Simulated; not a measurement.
# Rh2Zr4, a composed functional: a self-consistent calculation at fixed positions

Program: an electronic-structure code (development build), plane waves with its own PAW datasets. The cell is strained, with displaced atoms. It was generated, and needn't be a real material.

## Input

Lengths are in Å, energies in eV and positions fractional. Keys for the starting density, mixing and convergence are left out.

```yaml
crystal:
  lattice:
    - [-3.073512, 3.211998, 2.916484]
    - [3.021334, -3.231113, 2.878166]
    - [3.061956, 3.219558, -2.938638]
  atoms:
    - { symbol: Rh, position: [0.252335, 0.276559, 0.004449] }
    - { symbol: Rh, position: [0.733566, 0.774439, 0.0071] }
    - { symbol: Zr, position: [0.679067, 0.180345, 0.851681] }
    - { symbol: Zr, position: [0.177929, 0.329128, 0.498098] }
    - { symbol: Zr, position: [0.36446, 0.870977, 0.191368] }
    - { symbol: Zr, position: [0.849909, 0.6964, 0.538151] }
kpoints:
  mp_grid: { grid: [3, 3, 2], shift: [0, 0, 0] }
magnetization:
  spin_polarized: false
scf:
  occupations: { method: fermi_dirac }
hamiltonian:
  pseudopotentials: { kind: paw }
  xc:
    exchange: pbe
    correlation: pbe
    exx: { coeff: 0.159, omega: 0.273 }
basis:
  ecutwfc: 420
```

## Result

The hybrid ran on the mesh above. Its free energy and density were then corrected to a 4×4×4 mesh, by adding the change that a PBE run showed between the two meshes.

- Free energy: -29552.2728 eV per cell, -4925.3788 eV per atom (its zero depends on the PAW datasets)
- Valence electrons: 82
- k-points at the start of the run: 10
- Spin: not polarised

Electrons near each atom are the smooth valence density's integral over a sphere (radii in Å: Rh 1.40, Zr 1.40). The spheres may overlap, only waves up to 11 Å⁻¹ are summed, and the values aren't ionic charges.

| Atom | Electrons |
|---|---|
| Rh 1 | 16.66 |
| Rh 2 | 16.69 |
| Zr 3 | 10.16 |
| Zr 4 | 10.18 |
| Zr 5 | 10.17 |
| Zr 6 | 10.13 |

Long-wave Fourier components of the smooth valence density, as its integral over the cell times exp(-iG·r), in electrons:

| h k l | d, Å | Re | Im |
|---|---|---|---|
| 1 -1 0 | 4.428 | 19.5 | 5.07 |
| 0 0 1 | 4.411 | 18.7 | -0.18 |
| 0 1 -1 | 4.319 | 0.67 | 0.53 |
| 1 0 0 | 4.290 | -2.14 | 0.42 |
| 1 0 -1 | 4.236 | -0.74 | -0.33 |
| 0 1 0 | 4.156 | 2.32 | -0.92 |
| 1 -1 1 | 3.216 | 10.1 | 5.26 |
| 1 -1 -1 | 3.041 | 7.46 | 3.42 |
| 1 1 -1 | 2.897 | 1.58 | -0.78 |
| 0 1 -2 | 2.564 | -15.8 | -1.89 |
| 2 -1 0 | 2.558 | 12.6 | -1.96 |
| 1 -2 1 | 2.553 | 14.3 | 0.06 |
| 1 0 1 | 2.534 | -15.7 | 3.66 |
| 2 -1 -1 | 2.501 | -15.5 | -0.89 |

This state isn't known to be the ground state.
